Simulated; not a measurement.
# Hf2, a composed functional: a self-consistent calculation at fixed positions

Program: an electronic-structure code (development build), plane waves with its own PAW datasets. The cell is a known structure type with other elements put in, at an estimated volume. It was generated, and needn't be a real material.

## Input

Lengths are in Å, energies in eV and positions fractional. Keys for the starting density, mixing and convergence are left out.

```yaml
crystal:
  lattice:
    - [3.894539, 0.0, 0.0]
    - [-1.94727, 3.372774, 0.0]
    - [0.0, -2.248513, 3.387399]
  atoms:
    - { symbol: Hf, position: [0.23362, 0.46724, 0.70086] }
    - { symbol: Hf, position: [0.76638, 0.53276, 0.29914] }
kpoints:
  mp_grid: { grid: [3, 4, 3], shift: [0, 0, 0] }
magnetization:
  spin_polarized: false
scf:
  occupations: { method: fermi_dirac, width: 0.1104 }
hamiltonian:
  pseudopotentials: { kind: paw }
  xc:
    exchange: pbe
    correlation: pbe
    exx: { coeff: 0.402, omega: 0.313 }
basis:
  ecutwfc: 420
```

## Result

The hybrid ran on the mesh above. Its free energy and density were then corrected to a 6×6×5 mesh, by adding the change that a PBE run showed between the two meshes.

- Free energy: -31440.1145 eV per cell, -15720.0573 eV per atom (its zero depends on the PAW datasets)
- Valence electrons: 52
- k-points at the start of the run: 19
- Spin: not polarised

Electrons near each atom are the smooth valence density's integral over a sphere (radii in Å: Hf 1.40). The spheres may overlap, only waves up to 11 Å⁻¹ are summed, and the values aren't ionic charges.

| Atom | Electrons |
|---|---|
| Hf 1 | 24.25 |
| Hf 2 | 24.25 |

Long-wave Fourier components of the smooth valence density, as its integral over the cell times exp(-iG·r), in electrons:

| h k l | d, Å | Re | Im |
|---|---|---|---|
| 0 0 1 | 3.387 | -11.3 | 0.00 |
| 0 1 -1 | 3.201 | 3.71 | 0.00 |
| 1 0 0 | 3.201 | 3.70 | 0.00 |
| 1 -1 0 | 3.201 | 3.70 | 0.00 |
| 0 1 0 | 2.810 | -32.4 | 0.00 |
| 1 0 -1 | 2.810 | -32.4 | 0.00 |
| 1 -1 1 | 2.810 | -32.4 | 0.00 |
| 0 1 -2 | 2.029 | 22.7 | 0.00 |
| 1 0 1 | 2.029 | 22.7 | 0.00 |
| 1 -1 -1 | 2.029 | 22.6 | 0.00 |
| 1 1 -1 | 1.947 | 23.5 | 0.00 |
| 1 -2 1 | 1.947 | 23.5 | 0.00 |
| 2 -1 0 | 1.947 | 23.6 | 0.00 |
| 1 0 -2 | 1.741 | 10.0 | 0.00 |

This state isn't known to be the ground state.
